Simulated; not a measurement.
# Cd2Hg2Se6, a composed functional: a self-consistent calculation at fixed positions

Program: an electronic-structure code (development build), plane waves with its own PAW datasets. The cell is a known structure type with other elements put in, at an estimated volume. It was generated, and needn't be a real material.

## Input

Lengths are in Å, energies in eV and positions fractional. Keys for the starting density, mixing and convergence are left out.

```yaml
crystal:
  lattice:
    - [3.340547, 5.785994, 0.0]
    - [-3.340547, 5.785994, 0.0]
    - [-3.340547, 1.928661, 6.973788]
  atoms:
    - { symbol: Cd, position: [0.3291, 0.3418, 0.9873] }
    - { symbol: Cd, position: [0.67128, 0.65744, 0.01394] }
    - { symbol: Hg, position: [0.0567, 0.8866, 0.17] }
    - { symbol: Hg, position: [0.9424, 0.1152, 0.8271] }
    - { symbol: Se, position: [0.7651, 0.1362, 0.2603] }
    - { symbol: Se, position: [0.0987, 0.5048, 0.2603] }
    - { symbol: Se, position: [0.3965, 0.8384, 0.2603] }
    - { symbol: Se, position: [0.2303, 0.8648, 0.7413] }
    - { symbol: Se, position: [0.9049, 0.489, 0.7413] }
    - { symbol: Se, position: [0.6061, 0.1636, 0.7413] }
kpoints:
  mp_grid: { grid: [3, 4, 3], shift: [0.5, 0.0, 0.5] }
magnetization:
  spin_polarized: false
scf:
  occupations: { method: fermi_dirac, width: 0.029 }
  lower_state_search: "off"
hamiltonian:
  pseudopotentials: { kind: paw }
  xc: { exchange: { pbe: 0.58, rpbe: 0.42 }, correlation: pbe }
basis:
  ecutwfc: 420
```

## Result

- Free energy: -76976.1049 eV per cell, -7697.6105 eV per atom (its zero depends on the PAW datasets)
- Energy extrapolated to zero smearing: -76976.0911 eV per cell
- Valence electrons: 176
- k-points at the start of the run: 19
- Spin: not polarised

Electrons near each atom are the smooth valence density's integral over a sphere (radii in Å: Cd 1.40, Hg 1.40, Se 1.40). The spheres may overlap, only waves up to 11 Å⁻¹ are summed, and the values aren't ionic charges.

| Atom | Electrons |
|---|---|
| Cd 1 | 18.55 |
| Cd 2 | 18.55 |
| Hg 3 | 19.54 |
| Hg 4 | 19.66 |
| Se 5 | 15.17 |
| Se 6 | 15.17 |
| Se 7 | 15.18 |
| Se 8 | 15.23 |
| Se 9 | 15.23 |
| Se 10 | 15.23 |

Long-wave Fourier components of the smooth valence density, as its integral over the cell times exp(-iG·r), in electrons:

| h k l | d, Å | Re | Im |
|---|---|---|---|
| 0 0 1 | 6.974 | 48.2 | 0.02 |
| 1 0 0 | 5.577 | 19.2 | 0.07 |
| 0 1 1 | 5.577 | 19.2 | 0.10 |
| 1 1 0 | 5.577 | 19.2 | -0.07 |
| 1 0 -1 | 5.063 | 11.3 | -0.89 |
| 0 1 0 | 5.063 | 11.3 | -0.86 |
| 1 1 1 | 5.063 | 11.3 | 0.89 |
| 1 1 -1 | 3.880 | -13.3 | -0.77 |
| 0 1 2 | 3.880 | -13.3 | 0.78 |
| 1 0 1 | 3.880 | -13.3 | 0.77 |
| 0 0 2 | 3.487 | -56.7 | 0.19 |
| 0 1 -1 | 3.391 | -27.5 | 0.04 |
| 1 0 -2 | 3.391 | -27.5 | 0.04 |
| 1 1 2 | 3.391 | -27.5 | -0.04 |

This state isn't known to be the ground state.
